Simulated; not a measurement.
# Lu2V2O8, r2SCAN +U: a self-consistent calculation at fixed positions

Program: an electronic-structure code (development build), plane waves with its own PAW datasets. The cell matches entry 9013527 of the Crystallography Open Database, at 1.042 times its volume per atom.

## Input

Lengths are in Å, energies in eV and positions fractional. Keys for the starting density, mixing and convergence are left out.

```yaml
crystal:
  lattice:
    - [-3.5716934, 3.5716934, 3.19132585]
    - [3.5716934, -3.5716934, 3.19132585]
    - [3.5716934, 3.5716934, -3.19132585]
  atoms:
    - { symbol: Lu, position: [0.875, 0.125, 0.75] }
    - { symbol: Lu, position: [0.125, 0.875, 0.25] }
    - { symbol: V, position: [0.625, 0.375, 0.25] }
    - { symbol: V, position: [0.375, 0.625, 0.75] }
    - { symbol: O, position: [0.6467, 0.2088, 0.4379] }
    - { symbol: O, position: [0.2088, 0.2709, 0.5621] }
    - { symbol: O, position: [0.2709, 0.2088, 0.0621] }
    - { symbol: O, position: [0.2088, 0.6467, 0.9379] }
    - { symbol: O, position: [0.3533, 0.7912, 0.5621] }
    - { symbol: O, position: [0.7912, 0.3533, 0.0621] }
    - { symbol: O, position: [0.7291, 0.7912, 0.9379] }
    - { symbol: O, position: [0.7912, 0.7291, 0.4379] }
kpoints:
  mp_grid: { grid: [4, 4, 4], shift: [0.5, 0.5, 0.5] }
magnetization:
  spin_polarized: false
scf:
  occupations: { method: fermi_dirac }
  lower_state_search: "off"
hamiltonian:
  pseudopotentials: { kind: paw }
  xc: r2scan
  hubbard:
    projectors: all-electron-ortho-atomic
    sites: [{ species: V, l: d, u_eff: 3.48 }]
basis:
  ecutwfc: 500
```

## Result

- Free energy: -39880.4838 eV per cell, -3323.3737 eV per atom (its zero depends on the PAW datasets)
- Energy extrapolated to zero smearing: -39880.4838 eV per cell
- Valence electrons: 124
- k-points at the start of the run: 11
- Spin: not polarised

Electrons near each atom are the smooth valence density's integral over a sphere (radii in Å: Lu 1.40, V 1.40, O 0.95). The spheres may overlap, only waves up to 11 Å⁻¹ are summed, and the values aren't ionic charges.

| Atom | Electrons |
|---|---|
| Lu 1 | 22.76 |
| Lu 2 | 22.76 |
| V 3 | 14.75 |
| V 4 | 14.75 |
| O 5 | 5.77 |
| O 6 | 5.77 |
| O 7 | 5.77 |
| O 8 | 5.77 |
| O 9 | 5.77 |
| O 10 | 5.77 |
| O 11 | 5.77 |
| O 12 | 5.77 |

Eigenvalues of the Hubbard occupation matrices (for one spin):

- V 3 3d: 0.27 0.29 0.34 0.35 0.35
- V 4 3d: 0.27 0.29 0.34 0.35 0.35

Long-wave Fourier components of the smooth valence density, as its integral over the cell times exp(-iG·r), in electrons:

| h k l | d, Å | Re | Im |
|---|---|---|---|
| 0 1 0 | 4.760 | 12.4 | 0.00 |
| 0 1 -1 | 4.760 | -12.4 | 0.00 |
| 1 0 0 | 4.760 | 12.4 | 0.00 |
| 1 0 -1 | 4.760 | 12.4 | 0.00 |
| 1 -1 1 | 3.572 | -61.1 | 0.00 |
| 1 -1 -1 | 3.572 | 61.1 | 0.00 |
| 0 1 1 | 2.857 | 2.92 | 0.00 |
| 0 1 -2 | 2.857 | -2.92 | 0.00 |
| 1 0 1 | 2.857 | -2.92 | 0.00 |
| 1 0 -2 | 2.857 | -2.92 | 0.00 |
| 1 -2 0 | 2.857 | -2.92 | 0.00 |
| 1 -2 1 | 2.857 | -2.92 | 0.00 |
| 2 -1 0 | 2.857 | -2.92 | 0.00 |
| 2 -1 -1 | 2.857 | 2.92 | 0.00 |

This state isn't known to be the ground state.
